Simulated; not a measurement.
# ZrAu, r2SCAN: a self-consistent calculation at fixed positions

Program: an electronic-structure code (development build), plane waves with its own PAW datasets. The cell is a known structure type with other elements put in, at an estimated volume. It was generated, and needn't be a real material.

## Input

Lengths are in Å, energies in eV and positions fractional. Keys for the starting density, mixing and convergence are left out.

```yaml
crystal:
  lattice:
    - [1.666259, 2.886042, 0.0]
    - [-1.666259, 2.886042, 0.0]
    - [0.0, 0.0, 3.420192]
  atoms:
    - { symbol: Zr, position: [0.0, 0.0, 0.0] }
    - { symbol: Au, position: [0.3333, 0.3334, 0.5] }
kpoints:
  mp_grid: { grid: [6, 6, 5], shift: [0.0, 0.0, 0.5] }
magnetization:
  spin_polarized: false
scf:
  occupations: { method: fermi_dirac, width: 0.0342 }
  lower_state_search: "off"
hamiltonian:
  pseudopotentials: { kind: paw }
  xc: r2scan
basis:
  ecutwfc: 500
```

## Result

- Free energy: -17357.3337 eV per cell, -8678.6669 eV per atom (its zero depends on the PAW datasets)
- Energy extrapolated to zero smearing: -17357.3288 eV per cell
- Valence electrons: 31
- k-points at the start of the run: 39
- Spin: not polarised

Electrons near each atom are the smooth valence density's integral over a sphere (radii in Å: Zr 1.40, Au 1.40). The spheres may overlap, only waves up to 11 Å⁻¹ are summed, and the values aren't ionic charges.

| Atom | Electrons |
|---|---|
| Zr 1 | 10.64 |
| Au 2 | 18.54 |

Long-wave Fourier components of the smooth valence density, as its integral over the cell times exp(-iG·r), in electrons:

| h k l | d, Å | Re | Im |
|---|---|---|---|
| 0 0 1 | 3.420 | -6.11 | 0.00 |
| 0 1 0 | 2.886 | 0.01 | -9.81 |
| 1 0 0 | 2.886 | 0.02 | -9.81 |
| 1 1 0 | 2.886 | 0.02 | 9.81 |
| 0 1 1 | 2.206 | 7.91 | 7.03 |
| 0 1 -1 | 2.206 | 7.91 | 7.03 |
| 1 0 1 | 2.206 | 7.91 | 7.03 |
| 1 0 -1 | 2.206 | 7.91 | 7.03 |
| 1 1 1 | 2.206 | 7.91 | -7.03 |
| 1 1 -1 | 2.206 | 7.91 | -7.03 |
| 0 0 2 | 1.710 | 7.31 | 0.00 |
| 1 2 0 | 1.666 | 6.88 | 0.00 |
| 1 -1 0 | 1.666 | 6.88 | 0.00 |
| 2 1 0 | 1.666 | 6.88 | 0.00 |

This state isn't known to be the ground state.
